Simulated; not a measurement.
# CeB6, PBE: a self-consistent calculation at fixed positions

Program: an electronic-structure code (development build), plane waves with its own PAW datasets. The cell matches entry 5910033 of the Crystallography Open Database, at 0.994 times its volume per atom.

## Input

Lengths are in Å, energies in eV and positions fractional. Keys for the starting density, mixing and convergence are left out.

```yaml
crystal:
  lattice:
    - [4.120668, 0.0, 0.0]
    - [0.0, 4.120668, 0.0]
    - [0.0, 0.0, 4.120668]
  atoms:
    - { symbol: Ce, position: [0.0, 0.0, 0.0] }
    - { symbol: B, position: [0.5, 0.5, 0.207] }
    - { symbol: B, position: [0.5, 0.5, 0.793] }
    - { symbol: B, position: [0.207, 0.5, 0.5] }
    - { symbol: B, position: [0.793, 0.5, 0.5] }
    - { symbol: B, position: [0.5, 0.207, 0.5] }
    - { symbol: B, position: [0.5, 0.793, 0.5] }
kpoints:
  mp_grid: { grid: [5, 5, 5], shift: [0.5, 0.5, 0.5] }
magnetization:
  spin_polarized: false
scf:
  occupations: { method: fermi_dirac }
  lower_state_search: "off"
hamiltonian:
  pseudopotentials: { kind: paw }
  xc: pbe
basis:
  ecutwfc: 420
```

## Result

- Free energy: -7514.5255 eV per cell, -1073.5036 eV per atom (its zero depends on the PAW datasets)
- Energy extrapolated to zero smearing: -7514.4285 eV per cell
- Valence electrons: 30
- k-points at the start of the run: 10
- Spin: not polarised

Electrons near each atom are the smooth valence density's integral over a sphere (radii in Å: Ce 1.40, B 1.15). The spheres may overlap, only waves up to 11 Å⁻¹ are summed, and the values aren't ionic charges.

| Atom | Electrons |
|---|---|
| Ce 1 | 9.29 |
| B 2 | 3.71 |
| B 3 | 3.71 |
| B 4 | 3.71 |
| B 5 | 3.71 |
| B 6 | 3.71 |
| B 7 | 3.71 |

Long-wave Fourier components of the smooth valence density, as its integral over the cell times exp(-iG·r), in electrons:

| h k l | d, Å | Re | Im |
|---|---|---|---|
| 0 0 1 | 4.121 | -0.12 | 0.00 |
| 0 1 0 | 4.121 | -0.12 | 0.00 |
| 1 0 0 | 4.121 | -0.12 | 0.00 |
| 0 1 1 | 2.914 | 5.60 | 0.00 |
| 0 1 -1 | 2.914 | 5.60 | 0.00 |
| 1 0 1 | 2.914 | 5.60 | 0.00 |
| 1 0 -1 | 2.914 | 5.60 | 0.00 |
| 1 1 0 | 2.914 | 5.60 | 0.00 |
| 1 -1 0 | 2.914 | 5.60 | 0.00 |
| 1 1 1 | 2.379 | 4.32 | 0.00 |
| 1 1 -1 | 2.379 | 4.32 | 0.00 |
| 1 -1 1 | 2.379 | 4.32 | 0.00 |
| 1 -1 -1 | 2.379 | 4.32 | 0.00 |
| 0 0 2 | 2.060 | 3.18 | 0.00 |

This state isn't known to be the ground state.
